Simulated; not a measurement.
# Dy4Rh4, PBE +U: a self-consistent calculation at fixed positions

Program: an electronic-structure code (development build), plane waves with its own PAW datasets. The cell is strained, with displaced atoms. It was generated, and needn't be a real material.

## Input

Lengths are in Å, energies in eV and positions fractional. Keys for the starting density, mixing and convergence are left out.

```yaml
crystal:
  lattice:
    - [6.886469, -0.020054, -0.01355]
    - [-0.020054, 6.834118, 0.049739]
    - [-0.006775, 0.024869, 3.427127]
  atoms:
    - { symbol: Dy, position: [0.987783, 0.993885, 0.988617], spin: 5.0 }
    - { symbol: Dy, position: [0.013995, 0.498141, 0.007394], spin: 5.0 }
    - { symbol: Dy, position: [0.480906, 5.4e-05, 0.060325], spin: 5.0 }
    - { symbol: Dy, position: [0.494644, 0.489941, 0.033516], spin: 5.0 }
    - { symbol: Rh, position: [0.251662, 0.261006, 0.488743], spin: 1.0 }
    - { symbol: Rh, position: [0.236738, 0.73705, 0.476079], spin: 1.0 }
    - { symbol: Rh, position: [0.770687, 0.253172, 0.504477], spin: 1.0 }
    - { symbol: Rh, position: [0.763805, 0.776898, 0.539657], spin: 1.0 }
kpoints:
  mp_grid: { grid: [3, 3, 5], shift: [0.5, 0.0, 0.0] }
magnetization:
  spin_polarized: true
scf:
  occupations: { method: methfessel_paxton, width: 0.0195 }
hamiltonian:
  pseudopotentials: { kind: paw }
  xc: pbe
  hubbard:
    projectors: all-electron-ortho-atomic
    sites:
      - { species: Dy, l: f, u_eff: 2.34 }
      - { species: Rh, l: d, u_eff: 3.66 }
basis:
  ecutwfc: 420
```

## Result

- Free energy: -68027.9900 eV per cell, -8503.4988 eV per atom (its zero depends on the PAW datasets)
- Energy extrapolated to zero smearing: -68027.9900 eV per cell
- Valence electrons: 148
- k-points at the start of the run: 23
- Spin: collinear
- Total spin moment of the cell: about 19.9 μB

Electrons near each atom are the smooth valence density's integral over a sphere (radii in Å: Dy 1.40, Rh 1.40). The spheres may overlap, only waves up to 11 Å⁻¹ are summed, and the values aren't ionic charges. The spin moments are the program's own, from other spheres that don't overlap.

| Atom | Electrons | Spin moment, μB |
|---|---|---|
| Dy 1 | 17.89 | 4.93 |
| Dy 2 | 17.87 | 4.93 |
| Dy 3 | 17.80 | 4.89 |
| Dy 4 | 17.81 | 4.89 |
| Rh 5 | 16.40 | 0.00 |
| Rh 6 | 16.38 | 0.00 |
| Rh 7 | 16.31 | -0.07 |
| Rh 8 | 16.34 | -0.07 |

Long-wave Fourier components of the smooth valence density, as its integral over the cell times exp(-iG·r), in electrons:

| h k l | d, Å | Re | Im |
|---|---|---|---|
| 1 0 0 | 6.886 | 4.53 | -3.08 |
| 0 1 0 | 6.833 | -0.01 | -0.89 |
| 1 -1 0 | 4.865 | 0.19 | 3.37 |
| 1 1 0 | 4.837 | 0.15 | 7.70 |
| 2 0 0 | 3.443 | 6.72 | 7.35 |
| 0 0 1 | 3.427 | 6.00 | -6.96 |
| 0 2 0 | 3.417 | 7.59 | 7.27 |
| 2 -1 0 | 3.082 | -3.23 | 7.12 |
| 0 1 1 | 3.081 | -2.29 | 0.23 |
| 1 0 -1 | 3.073 | 4.29 | -9.46 |
| 1 -2 0 | 3.068 | 1.33 | -1.51 |
| 2 1 0 | 3.068 | 2.74 | 6.36 |
| 1 0 1 | 3.063 | -8.22 | 6.11 |
| 1 2 0 | 3.054 | -7.36 | -1.73 |

This state isn't known to be the ground state. An open f shell has many self-consistent states, and a run often ends in a higher one.
